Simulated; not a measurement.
# Ru2Ge2, PBE: a self-consistent calculation at fixed positions

Program: an electronic-structure code (development build), plane waves with its own PAW datasets. The cell is a known structure type with other elements put in, at an estimated volume. It was generated, and needn't be a real material.

## Input

Lengths are in Å, energies in eV and positions fractional. Keys for the starting density, mixing and convergence are left out.

```yaml
crystal:
  lattice:
    - [3.418976, 0.0, 0.0]
    - [1.709488, -4.704919, 0.0]
    - [0.0, 0.0, -3.89942]
  atoms:
    - { symbol: Ru, position: [0.0724, 0.8552, 0.25], spin: 2, spin_axis: [-0.40145, -0.08663, 0.91177] }
    - { symbol: Ru, position: [0.9276, 0.1448, 0.75], spin: 2, spin_axis: [0.28894, 0.41349, -0.86344] }
    - { symbol: Ge, position: [0.36178, 0.27644, 0.25] }
    - { symbol: Ge, position: [0.63822, 0.72356, 0.75] }
kpoints:
  mp_grid: { grid: [6, 4, 5], shift: [0.5, 0.5, 0.0] }
magnetization:
  noncollinear: true
  spin_orbit: false
scf:
  occupations: { method: fermi_dirac, width: 0.0535 }
hamiltonian:
  pseudopotentials: { kind: paw }
  xc: pbe
basis:
  ecutwfc: 420
```

## Result

- Free energy: -20346.3434 eV per cell, -5086.5858 eV per atom (its zero depends on the PAW datasets)
- Energy extrapolated to zero smearing: -20346.3247 eV per cell
- Valence electrons: 60
- k-points at the start of the run: 36
- Spin: spinor wavefunctions, with every site's spin moment under 0.01 μB

Electrons near each atom are the smooth valence density's integral over a sphere (radii in Å: Ru 1.40, Ge 1.40). The spheres may overlap, only waves up to 11 Å⁻¹ are summed, and the values aren't ionic charges.

| Atom | Electrons |
|---|---|
| Ru 1 | 15.54 |
| Ru 2 | 15.54 |
| Ge 3 | 13.06 |
| Ge 4 | 13.06 |

Long-wave Fourier components of the smooth valence density, as the integral over the cell of the density times exp(-iG·r), in electrons:

| h k l | d, Å | Re | Im |
|---|---|---|---|
| 0 1 0 | 4.705 | 11.9 | 0.00 |
| 1 0 0 | 3.213 | 5.48 | 0.00 |
| 1 1 0 | 3.213 | 5.48 | 0.00 |
| 0 1 1 | 3.002 | -3.74 | 0.00 |
| 0 1 -1 | 3.002 | 3.74 | 0.00 |
| 1 0 1 | 2.480 | -20.0 | 0.00 |
| 1 0 -1 | 2.480 | 20.0 | 0.00 |
| 1 1 1 | 2.480 | 20.0 | 0.00 |
| 1 1 -1 | 2.480 | -20.0 | 0.00 |
| 0 2 0 | 2.353 | -19.0 | 0.00 |
| 1 2 0 | 2.311 | 17.0 | 0.00 |
| 1 -1 0 | 2.311 | 17.0 | 0.00 |
| 0 2 1 | 2.014 | 16.0 | 0.00 |
| 0 2 -1 | 2.014 | -16.0 | 0.00 |

This state isn't known to be the ground state.
